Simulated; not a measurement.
# Sb2Te4SnP, r2SCAN: a self-consistent calculation at fixed positions

Program: an electronic-structure code (development build), plane waves with its own PAW datasets. The cell is a crystal's, with a point defect. It was generated, and needn't be a real material.

## Input

Lengths are in Å, energies in eV and positions fractional. Keys for the starting density, mixing and convergence are left out.

```yaml
crystal:
  lattice:
    - [4.442143, -0.002347, 0.000378]
    - [-2.223104, 3.788974, -0.001219]
    - [-2.220529, 1.259939, 14.235359]
  atoms:
    - { symbol: Sb, position: [0.441264, 0.554245, 0.297282] }
    - { symbol: Sb, position: [0.567922, 0.454484, 0.701931] }
    - { symbol: Te, position: [0.11499, 0.835316, 0.441736] }
    - { symbol: Te, position: [0.866175, 0.159254, 0.55727] }
    - { symbol: Sn, position: [0.986008, 0.986612, 0.00863] }
    - { symbol: Te, position: [0.268832, 0.708605, 0.851861] }
    - { symbol: Te, position: [0.721738, 0.279613, 0.151233] }
    - { symbol: P, position: [0.622707, 0.272792, 0.961186] }
kpoints:
  mp_grid: { grid: [5, 5, 2], shift: [0.5, 0.0, 0.5] }
magnetization:
  spin_polarized: false
scf:
  occupations: { method: fermi_dirac }
  lower_state_search: "off"
hamiltonian:
  pseudopotentials: { kind: paw }
  xc: r2scan
basis:
  ecutwfc: 500
```

## Result

- Free energy: -47772.8807 eV per cell, -5971.6101 eV per atom (its zero depends on the PAW datasets)
- Energy extrapolated to zero smearing: -47772.8154 eV per cell
- Valence electrons: 113
- k-points at the start of the run: 25
- Spin: not polarised

Electrons near each atom are the smooth valence density's integral over a sphere (radii in Å: Sb 1.40, Te 1.40, Sn 1.40, P 1.39). The spheres may overlap, only waves up to 11 Å⁻¹ are summed, and the values aren't ionic charges.

| Atom | Electrons |
|---|---|
| Sb 1 | 12.84 |
| Sb 2 | 12.84 |
| Te 3 | 14.01 |
| Te 4 | 14.01 |
| Sn 5 | 12.26 |
| Te 6 | 14.02 |
| Te 7 | 14.04 |
| P 8 | 4.53 |

Long-wave Fourier components of the smooth valence density, as its integral over the cell times exp(-iG·r), in electrons:

| h k l | d, Å | Re | Im |
|---|---|---|---|
| 0 0 1 | 14.236 | -1.15 | 0.13 |
| 0 0 2 | 7.118 | 6.53 | 0.78 |
| 0 0 3 | 4.745 | -3.96 | 1.16 |
| 1 -1 -1 | 3.818 | -3.34 | -0.63 |
| 1 0 0 | 3.815 | 1.00 | 4.07 |
| 1 -1 0 | 3.774 | -1.95 | -2.18 |
| 0 1 0 | 3.773 | -3.77 | -1.17 |
| 1 0 -1 | 3.770 | -7.32 | 1.87 |
| 0 1 1 | 3.729 | -2.77 | -3.17 |
| 1 -1 -2 | 3.608 | -2.10 | -0.49 |
| 1 0 1 | 3.605 | 0.94 | 0.69 |
| 0 1 -1 | 3.570 | 5.06 | -0.48 |
| 0 0 4 | 3.559 | 2.71 | 0.81 |
| 1 -1 1 | 3.498 | -4.49 | -2.46 |

This state isn't known to be the ground state.
